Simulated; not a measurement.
# Ir2CB2Ce, HSE06: a self-consistent calculation at fixed positions

Program: an electronic-structure code (development build), plane waves with its own PAW datasets. The cell is strained, with displaced atoms. It was generated, and needn't be a real material.

## Input

Lengths are in Å, energies in eV and positions fractional. Keys for the starting density, mixing and convergence are left out.

```yaml
crystal:
  lattice:
    - [0.047272, 3.775486, 0.035636]
    - [3.827311, 0.047272, -0.005261]
    - [1.944369, 1.863434, -5.179054]
  atoms:
    - { symbol: Ir, position: [0.741774, 0.240825, 0.514036] }
    - { symbol: Ir, position: [0.2297, 0.714545, 0.495433] }
    - { symbol: C, position: [0.016497, 0.027467, 0.991247] }
    - { symbol: B, position: [0.082561, 0.105834, 0.719567] }
    - { symbol: B, position: [0.845837, 0.827264, 0.307454] }
    - { symbol: Ce, position: [0.484884, 0.524476, 0.010991] }
kpoints:
  mp_grid: { grid: [3, 3, 2], shift: [0, 0, 0] }
magnetization:
  spin_polarized: false
scf:
  occupations: { method: fermi_dirac }
hamiltonian:
  pseudopotentials: { kind: paw }
  xc: hse06
basis:
  ecutwfc: 420
```

## Result

The hybrid ran on the mesh above. Its free energy and density were then corrected to a 5×5×4 mesh, by adding the change that a PBE run showed between the two meshes.

- Free energy: -31018.6193 eV per cell, -5169.7699 eV per atom (its zero depends on the PAW datasets)
- Valence electrons: 56
- k-points at the start of the run: 10
- Spin: not polarised

Electrons near each atom are the smooth valence density's integral over a sphere (radii in Å: Ir 1.40, C 1.06, B 1.15, Ce 1.40). The spheres may overlap, only waves up to 11 Å⁻¹ are summed, and the values aren't ionic charges.

| Atom | Electrons |
|---|---|
| Ir 1 | 16.57 |
| Ir 2 | 16.53 |
| C 3 | 4.13 |
| B 4 | 3.75 |
| B 5 | 3.44 |
| Ce 6 | 9.24 |

Long-wave Fourier components of the smooth valence density, as its integral over the cell times exp(-iG·r), in electrons:

| h k l | d, Å | Re | Im |
|---|---|---|---|
| 0 0 1 | 5.194 | -17.7 | 0.54 |
| 0 1 1 | 3.594 | 2.32 | 1.59 |
| 0 1 0 | 3.587 | -2.69 | 0.60 |
| 1 0 0 | 3.569 | 0.41 | -0.23 |
| 1 0 1 | 3.526 | -3.66 | -0.20 |
| 1 1 1 | 2.721 | -9.45 | -3.67 |
| 1 -1 0 | 2.654 | -9.76 | 1.96 |
| 0 0 2 | 2.597 | 20.3 | -0.86 |
| 1 0 -1 | 2.575 | -2.50 | -1.40 |
| 0 1 2 | 2.571 | -6.33 | 0.47 |
| 0 1 -1 | 2.563 | -2.61 | -0.71 |
| 1 0 2 | 2.528 | -0.47 | 0.13 |
| 1 1 0 | 2.422 | 19.4 | 2.72 |
| 1 1 2 | 2.399 | 18.2 | 1.49 |

This state isn't known to be the ground state.
